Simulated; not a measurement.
# Tb2Ga2, PBE: a self-consistent calculation at fixed positions

Program: an electronic-structure code (development build), plane waves with its own PAW datasets. The cell matches entry 1523362 of the Crystallography Open Database, at 1.027 times its volume per atom.

## Input

Lengths are in Å, energies in eV and positions fractional. Keys for the starting density, mixing and convergence are left out.

```yaml
crystal:
  lattice:
    - [2.1845452, 5.49920155, 0.0]
    - [2.1845452, -5.49920155, 0.0]
    - [0.0, 0.0, -4.12692373]
  atoms:
    - { symbol: Tb, position: [0.141, 0.859, 0.75] }
    - { symbol: Tb, position: [0.859, 0.141, 0.25] }
    - { symbol: Ga, position: [0.426, 0.574, 0.75] }
    - { symbol: Ga, position: [0.574, 0.426, 0.25] }
kpoints:
  mp_grid: { grid: [5, 5, 4], shift: [0.0, 0.0, 0.5] }
magnetization:
  spin_polarized: true
scf:
  occupations: { method: methfessel_paxton, width: 0.0591 }
hamiltonian:
  pseudopotentials: { kind: paw }
  xc: pbe
basis:
  ecutwfc: 420
```

## Result

- Free energy: -27455.8784 eV per cell, -6863.9696 eV per atom (its zero depends on the PAW datasets)
- Energy extrapolated to zero smearing: -27455.8783 eV per cell
- Valence electrons: 64
- k-points at the start of the run: 50 (the crystal's symmetry wasn't imposed)
- Spin: collinear
- Total spin moment of the cell: about 12.4 μB

Electrons near each atom are the smooth valence density's integral over a sphere (radii in Å: Tb 1.40, Ga 1.40). The spheres may overlap, only waves up to 11 Å⁻¹ are summed, and the values aren't ionic charges. The spin moments are the program's own, from other spheres that don't overlap.

| Atom | Electrons | Spin moment, μB |
|---|---|---|
| Tb 1 | 16.71 | 5.94 |
| Tb 2 | 16.71 | 5.94 |
| Ga 3 | 12.17 | 0.00 |
| Ga 4 | 12.17 | 0.00 |

Long-wave Fourier components of the smooth valence density, as its integral over the cell times exp(-iG·r), in electrons:

| h k l | d, Å | Re | Im |
|---|---|---|---|
| 1 -1 0 | 5.499 | 7.48 | 0.00 |
| 0 1 0 | 4.060 | -1.08 | 0.00 |
| 1 0 0 | 4.060 | -1.08 | 0.00 |
| 1 -1 1 | 3.301 | 8.68 | 0.00 |
| 1 -1 -1 | 3.301 | -8.68 | 0.00 |
| 0 1 1 | 2.894 | -25.3 | 0.00 |
| 0 1 -1 | 2.894 | 25.3 | 0.00 |
| 1 0 1 | 2.894 | 25.3 | 0.00 |
| 1 0 -1 | 2.894 | -25.3 | 0.00 |
| 1 -2 0 | 2.808 | -22.3 | 0.00 |
| 2 -1 0 | 2.808 | -22.3 | 0.00 |
| 2 -2 0 | 2.750 | -24.8 | 0.00 |
| 1 -2 1 | 2.322 | 23.6 | 0.00 |
| 1 -2 -1 | 2.322 | -23.6 | 0.00 |

This state isn't known to be the ground state. An open f shell has many self-consistent states, and a run often ends in a higher one.
